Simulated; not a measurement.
# CoK2F6, r2SCAN +U: a self-consistent calculation at fixed positions

Program: an electronic-structure code (development build), plane waves with its own PAW datasets. The cell is a known structure type with other elements put in, at an estimated volume. It was generated, and needn't be a real material.

## Input

Lengths are in Å, energies in eV and positions fractional. Keys for the starting density, mixing and convergence are left out.

```yaml
crystal:
  lattice:
    - [0.0, 4.09364337, 4.09364337]
    - [4.09364337, 0.0, 4.09364337]
    - [4.09364337, 4.09364337, 0.0]
  atoms:
    - { symbol: Co, position: [0.0, 0.0, 0.0], spin: 5.0 }
    - { symbol: K, position: [0.25, 0.25, 0.25] }
    - { symbol: K, position: [0.75, 0.75, 0.75] }
    - { symbol: F, position: [0.776447706, 0.223552294, 0.223552294] }
    - { symbol: F, position: [0.223552294, 0.776447706, 0.776447706] }
    - { symbol: F, position: [0.223552294, 0.776447706, 0.223552294] }
    - { symbol: F, position: [0.776447706, 0.223552294, 0.776447706] }
    - { symbol: F, position: [0.223552294, 0.223552294, 0.776447706] }
    - { symbol: F, position: [0.776447706, 0.776447706, 0.223552294] }
kpoints:
  mp_grid: { grid: [4, 4, 4], shift: [0.0, 0.0, 0.0] }
magnetization:
  spin_polarized: true
scf:
  occupations: { method: fermi_dirac, width: 0.0915 }
hamiltonian:
  pseudopotentials: { kind: paw }
  xc: r2scan
  hubbard:
    projectors: all-electron-ortho-atomic
    sites: [{ species: Co, l: d, u_eff: 2.76 }]
basis:
  ecutwfc: 500
```

## Result

- Free energy: -13079.0745 eV per cell, -1453.2305 eV per atom (its zero depends on the PAW datasets)
- Energy extrapolated to zero smearing: -13079.0745 eV per cell
- Valence electrons: 77
- k-points at the start of the run: 36 (the crystal's symmetry wasn't imposed)
- Spin: collinear
- Total spin moment of the cell: about 1.0 μB

Electrons near each atom are the smooth valence density's integral over a sphere (radii in Å: Co 1.39, K 1.40, F 0.96). The spheres may overlap, only waves up to 11 Å⁻¹ are summed, and the values aren't ionic charges. The spin moments are the program's own, from other spheres that don't overlap.

| Atom | Electrons | Spin moment, μB |
|---|---|---|
| Co 1 | 18.20 | 1.01 |
| K 2 | 7.80 | 0.00 |
| K 3 | 7.80 | 0.00 |
| F 4 | 6.70 | -0.02 |
| F 5 | 6.70 | -0.02 |
| F 6 | 6.70 | -0.02 |
| F 7 | 6.70 | -0.02 |
| F 8 | 6.70 | -0.02 |
| F 9 | 6.70 | -0.02 |

Eigenvalues of the Hubbard occupation matrices (spin up; spin down):

- Co 1 3d: 0.48 0.48 1.00 1.00 1.00; 0.16 0.36 0.36 1.00 1.00

Long-wave Fourier components of the smooth valence density, as its integral over the cell times exp(-iG·r), in electrons:

| h k l | d, Å | Re | Im |
|---|---|---|---|
| 0 0 1 | 4.727 | 20.7 | 0.00 |
| 0 1 0 | 4.727 | 20.8 | 0.00 |
| 1 0 0 | 4.727 | 20.7 | 0.00 |
| 1 1 1 | 4.727 | 20.7 | 0.00 |
| 0 1 1 | 4.094 | 14.3 | 0.00 |
| 1 0 1 | 4.094 | 14.3 | 0.00 |
| 1 1 0 | 4.094 | 14.3 | 0.00 |
| 1 2 1 | 2.895 | 12.2 | 0.00 |
| 2 1 1 | 2.895 | 12.1 | 0.00 |
| 0 1 -1 | 2.895 | 12.2 | 0.00 |
| 1 0 -1 | 2.895 | 12.1 | 0.00 |
| 1 1 2 | 2.895 | 12.1 | 0.00 |
| 1 -1 0 | 2.895 | 12.2 | 0.00 |
| 0 1 2 | 2.469 | 9.49 | 0.00 |

This state isn't known to be the ground state.
